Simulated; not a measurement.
# MnCl2N2H4, HSE06: a self-consistent calculation at fixed positions

Program: an electronic-structure code (development build), plane waves with its own PAW datasets. The cell is a known structure type with other elements put in, at an estimated volume. It was generated, and needn't be a real material.

## Input

Lengths are in Å, energies in eV and positions fractional. Keys for the starting density, mixing and convergence are left out.

```yaml
crystal:
  lattice:
    - [3.747277, 4.450808, 0.0]
    - [3.747277, -4.450808, 0.0]
    - [0.562815, 0.0, -3.690954]
  atoms:
    - { symbol: Mn, position: [0.0, 0.0, 0.0] }
    - { symbol: Cl, position: [0.24089, 0.24089, 0.4415] }
    - { symbol: Cl, position: [0.75911, 0.75911, 0.5585] }
    - { symbol: "N", position: [0.24432, 0.75568, 0.0] }
    - { symbol: "N", position: [0.75568, 0.24432, 0.0] }
    - { symbol: H, position: [0.408189, 0.786764, 0.889308] }
    - { symbol: H, position: [0.213236, 0.591811, 0.110692] }
    - { symbol: H, position: [0.591811, 0.213236, 0.110692] }
    - { symbol: H, position: [0.786764, 0.408189, 0.889308] }
kpoints:
  mp_grid: { grid: [2, 2, 3], shift: [0, 0, 0] }
magnetization:
  spin_polarized: false
scf:
  occupations: { method: fermi_dirac }
hamiltonian:
  pseudopotentials: { kind: paw }
  xc: hse06
basis:
  ecutwfc: 420
```

## Result

The hybrid ran on the mesh above. Its free energy and density were then corrected to a 3×3×5 mesh, by adding the change that a PBE run showed between the two meshes.

- Free energy: -6887.8113 eV per cell, -765.3124 eV per atom (its zero depends on the PAW datasets)
- Valence electrons: 43
- k-points at the start of the run: 6
- Spin: not polarised

Electrons near each atom are the smooth valence density's integral over a sphere (radii in Å: Mn 1.40, Cl 1.28, N 1.02, H 0.66). The spheres may overlap, only waves up to 11 Å⁻¹ are summed, and the values aren't ionic charges.

| Atom | Electrons |
|---|---|
| Mn 1 | 13.94 |
| Cl 2 | 6.19 |
| Cl 3 | 6.19 |
| N 4 | 5.15 |
| N 5 | 5.15 |
| H 6 | 1.03 |
| H 7 | 1.03 |
| H 8 | 1.03 |
| H 9 | 1.03 |

Long-wave Fourier components of the smooth valence density, as its integral over the cell times exp(-iG·r), in electrons:

| h k l | d, Å | Re | Im |
|---|---|---|---|
| 0 1 0 | 5.694 | 13.2 | 0.00 |
| 1 0 0 | 5.694 | 13.2 | 0.00 |
| 1 -1 0 | 4.451 | 11.9 | 0.00 |
| 1 1 0 | 3.704 | 11.3 | 0.00 |
| 0 0 1 | 3.691 | 12.8 | 0.00 |
| 0 1 1 | 3.275 | 6.93 | 0.00 |
| 1 0 1 | 3.275 | 6.93 | 0.00 |
| 0 1 -1 | 2.945 | 12.2 | 0.00 |
| 1 0 -1 | 2.945 | 12.2 | 0.00 |
| 0 2 0 | 2.847 | -3.58 | 0.00 |
| 2 0 0 | 2.847 | -3.58 | 0.00 |
| 1 -1 1 | 2.841 | -3.79 | 0.00 |
| 1 -1 -1 | 2.841 | -3.79 | 0.00 |
| 1 1 1 | 2.837 | 24.0 | 0.00 |

This state isn't known to be the ground state.
